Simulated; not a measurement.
# Mn2O6Pb2, PBE +U: a self-consistent calculation at fixed positions

Program: an electronic-structure code (development build), plane waves with its own PAW datasets. The cell is a known structure type with other elements put in, at an estimated volume. It was generated, and needn't be a real material.

## Input

Lengths are in Å, energies in eV and positions fractional. Keys for the starting density, mixing and convergence are left out.

```yaml
crystal:
  lattice:
    - [3.8250089, 0.0, 0.0]
    - [0.0, 3.8250089, 0.0]
    - [0.0, 0.0, 7.6500178]
  atoms:
    - { symbol: Mn, position: [0.0, 0.0, 0.0], spin: 3.0 }
    - { symbol: Mn, position: [0.0, 0.0, 0.5], spin: 3.0 }
    - { symbol: O, position: [0.5, 0.0, 0.0] }
    - { symbol: O, position: [0.5, 0.0, 0.5] }
    - { symbol: O, position: [0.0, 0.5, 0.0] }
    - { symbol: O, position: [0.0, 0.5, 0.5] }
    - { symbol: O, position: [0.0, 0.0, 0.25] }
    - { symbol: O, position: [0.0, 0.0, 0.75] }
    - { symbol: Pb, position: [0.5, 0.5, 0.25] }
    - { symbol: Pb, position: [0.5, 0.5, 0.75] }
kpoints:
  mp_grid: { grid: [5, 5, 3], shift: [0.5, 0.5, 0.0] }
magnetization:
  spin_polarized: true
scf:
  occupations: { method: fermi_dirac, width: 0.0571 }
hamiltonian:
  pseudopotentials: { kind: paw }
  xc: pbe
  hubbard:
    projectors: all-electron-ortho-atomic
    sites: [{ species: Mn, l: d, u_eff: 2.75 }]
basis:
  ecutwfc: 420
```

## Result

- Free energy: -35009.9715 eV per cell, -3500.9972 eV per atom (its zero depends on the PAW datasets)
- Energy extrapolated to zero smearing: -35009.9510 eV per cell
- Valence electrons: 94
- k-points at the start of the run: 12
- Spin: collinear
- Total spin moment of the cell: about 6.0 μB

Electrons near each atom are the smooth valence density's integral over a sphere (radii in Å: Mn 1.40, O 0.95, Pb 1.40). The spheres may overlap, only waves up to 11 Å⁻¹ are summed, and the values aren't ionic charges. The spin moments are the program's own, from other spheres that don't overlap.

| Atom | Electrons | Spin moment, μB |
|---|---|---|
| Mn 1 | 15.65 | 2.77 |
| Mn 2 | 15.65 | 2.77 |
| O 3 | 5.69 | -0.04 |
| O 4 | 5.69 | -0.04 |
| O 5 | 5.69 | -0.04 |
| O 6 | 5.69 | -0.04 |
| O 7 | 5.69 | -0.06 |
| O 8 | 5.69 | -0.06 |
| Pb 9 | 11.81 | -0.03 |
| Pb 10 | 11.81 | -0.03 |

Long-wave Fourier components of the smooth valence density, as the integral over the cell of the density times exp(-iG·r), in electrons:

| h k l | d, Å | Re | Im |
|---|---|---|---|
| 0 0 2 | 3.825 | 14.8 | 0.00 |
| 0 1 0 | 3.825 | 14.8 | 0.00 |
| 1 0 0 | 3.825 | 14.8 | 0.00 |
| 0 1 2 | 2.705 | 24.0 | 0.00 |
| 0 1 -2 | 2.705 | 24.0 | 0.00 |
| 1 0 2 | 2.705 | 24.0 | 0.00 |
| 1 0 -2 | 2.705 | 24.0 | 0.00 |
| 1 1 0 | 2.705 | 24.0 | 0.00 |
| 1 -1 0 | 2.705 | 24.0 | 0.00 |
| 1 1 2 | 2.208 | -14.4 | 0.00 |
| 1 1 -2 | 2.208 | -14.4 | 0.00 |
| 1 -1 2 | 2.208 | -14.4 | 0.00 |
| 1 -1 -2 | 2.208 | -14.4 | 0.00 |
| 0 0 4 | 1.913 | 39.1 | 0.00 |

This state isn't known to be the ground state.
